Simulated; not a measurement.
# Pd3Tl3Y3, PBE: a self-consistent calculation at fixed positions

Program: an electronic-structure code (development build), plane waves with its own PAW datasets. The cell is strained, with displaced atoms. It was generated, and needn't be a real material.

## Input

Lengths are in Å, energies in eV and positions fractional. Keys for the starting density, mixing and convergence are left out.

```yaml
crystal:
  lattice:
    - [3.810721, 6.8487, -0.008072]
    - [-3.885608, 6.891936, -0.034524]
    - [0.012806, -0.011906, 3.874784]
  atoms:
    - { symbol: Pd, position: [0.017882, 0.013311, 0.515901] }
    - { symbol: Tl, position: [0.244697, 0.765717, 0.883593] }
    - { symbol: Tl, position: [0.715786, 0.99552, 0.9477] }
    - { symbol: Tl, position: [0.994681, 0.219996, 0.961709] }
    - { symbol: Pd, position: [0.308701, 0.304713, 0.898189] }
    - { symbol: Pd, position: [0.683375, 0.688011, 0.023292] }
    - { symbol: "Y", position: [0.563404, 0.422942, 0.550488] }
    - { symbol: "Y", position: [0.45142, 0.956033, 0.49937] }
    - { symbol: "Y", position: [0.069279, 0.540244, 0.457813] }
kpoints:
  mp_grid: { grid: [3, 3, 5], shift: [0.0, 0.0, 0.0] }
magnetization:
  spin_polarized: false
scf:
  occupations: { method: fermi_dirac }
  lower_state_search: "off"
hamiltonian:
  pseudopotentials: { kind: paw }
  xc: pbe
basis:
  ecutwfc: 420
```

## Result

- Free energy: -66798.7757 eV per cell, -7422.0862 eV per atom (its zero depends on the PAW datasets)
- Energy extrapolated to zero smearing: -66798.6827 eV per cell
- Valence electrons: 126
- k-points at the start of the run: 23
- Spin: not polarised

Electrons near each atom are the smooth valence density's integral over a sphere (radii in Å: Pd 1.40, Tl 1.40, Y 1.40). The spheres may overlap, only waves up to 11 Å⁻¹ are summed, and the values aren't ionic charges.

| Atom | Electrons |
|---|---|
| Pd 1 | 17.74 |
| Tl 2 | 11.63 |
| Tl 3 | 11.47 |
| Tl 4 | 11.61 |
| Pd 5 | 17.46 |
| Pd 6 | 17.36 |
| Y 7 | 8.82 |
| Y 8 | 9.00 |
| Y 9 | 8.93 |

Long-wave Fourier components of the smooth valence density, as its integral over the cell times exp(-iG·r), in electrons:

| h k l | d, Å | Re | Im |
|---|---|---|---|
| 1 1 0 | 6.870 | -2.29 | -3.58 |
| 0 1 0 | 6.746 | 10.9 | -0.64 |
| 1 0 0 | 6.683 | 4.06 | -5.11 |
| 1 2 0 | 3.955 | 23.2 | -2.76 |
| 2 1 0 | 3.917 | 27.5 | -10.1 |
| 0 0 1 | 3.875 | 14.6 | 18.7 |
| 1 -1 0 | 3.848 | 23.3 | 11.7 |
| 2 2 0 | 3.435 | 16.3 | -12.3 |
| 1 1 -1 | 3.384 | -13.8 | -6.27 |
| 0 2 0 | 3.373 | 0.09 | 1.24 |
| 0 1 -1 | 3.373 | -13.6 | -1.35 |
| 1 1 1 | 3.366 | -25.0 | 3.42 |
| 1 0 1 | 3.356 | 0.70 | 4.72 |
| 1 0 -1 | 3.348 | -19.8 | 9.38 |

This state isn't known to be the ground state.
